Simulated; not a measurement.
# In2PbAl2, PBE: a self-consistent calculation at fixed positions

Program: an electronic-structure code (development build), plane waves with its own PAW datasets. The cell is a known structure type with other elements put in, then strained and with its atoms displaced. It was generated, and needn't be a real material.

## Input

Lengths are in Å, energies in eV and positions fractional. Keys for the starting density, mixing and convergence are left out.

```yaml
crystal:
  lattice:
    - [-0.001049, 4.310616, 0.020054]
    - [4.450561, -0.001049, 0.042109]
    - [2.157074, 2.122552, -7.229021]
  atoms:
    - { symbol: In, position: [0.365021, 0.367732, 0.280179] }
    - { symbol: In, position: [0.617041, 0.61781, 0.70607] }
    - { symbol: Pb, position: [0.020019, 0.985472, 0.003904] }
    - { symbol: Al, position: [0.746037, 0.268953, 0.480231] }
    - { symbol: Al, position: [0.26433, 0.801759, 0.481668] }
kpoints:
  mp_grid: { grid: [4, 4, 3], shift: [0.5, 0.0, 0.0] }
magnetization:
  spin_polarized: false
scf:
  occupations: { method: fermi_dirac }
  lower_state_search: "off"
hamiltonian:
  pseudopotentials: { kind: paw }
  xc: pbe
basis:
  ecutwfc: 420
```

## Result

- Free energy: -24174.9526 eV per cell, -4834.9905 eV per atom (its zero depends on the PAW datasets)
- Energy extrapolated to zero smearing: -24174.9146 eV per cell
- Valence electrons: 46
- k-points at the start of the run: 24
- Spin: not polarised

Electrons near each atom are the smooth valence density's integral over a sphere (radii in Å: In 1.40, Pb 1.40, Al 1.40). The spheres may overlap, only waves up to 11 Å⁻¹ are summed, and the values aren't ionic charges.

| Atom | Electrons |
|---|---|
| In 1 | 11.63 |
| In 2 | 11.53 |
| Pb 3 | 11.81 |
| Al 4 | 2.10 |
| Al 5 | 2.07 |

Long-wave Fourier components of the smooth valence density, as its integral over the cell times exp(-iG·r), in electrons:

| h k l | d, Å | Re | Im |
|---|---|---|---|
| 0 0 1 | 7.259 | 2.41 | -1.08 |
| 0 1 0 | 4.277 | -3.54 | 0.21 |
| 0 1 1 | 4.232 | -0.53 | -0.20 |
| 1 0 0 | 4.143 | -3.87 | -1.97 |
| 1 0 1 | 4.122 | -0.27 | -2.43 |
| 0 0 2 | 3.630 | -4.97 | -1.33 |
| 0 1 -1 | 3.307 | 21.9 | 1.04 |
| 0 1 2 | 3.245 | 23.3 | 2.36 |
| 1 0 -1 | 3.233 | 21.7 | -0.63 |
| 1 0 2 | 3.204 | 22.6 | 0.75 |
| 1 -1 0 | 3.097 | 21.9 | -1.70 |
| 1 1 1 | 3.095 | 21.5 | 1.90 |
| 1 1 0 | 2.868 | 7.65 | -0.45 |
| 1 -1 1 | 2.855 | 4.24 | -1.63 |

This state isn't known to be the ground state.
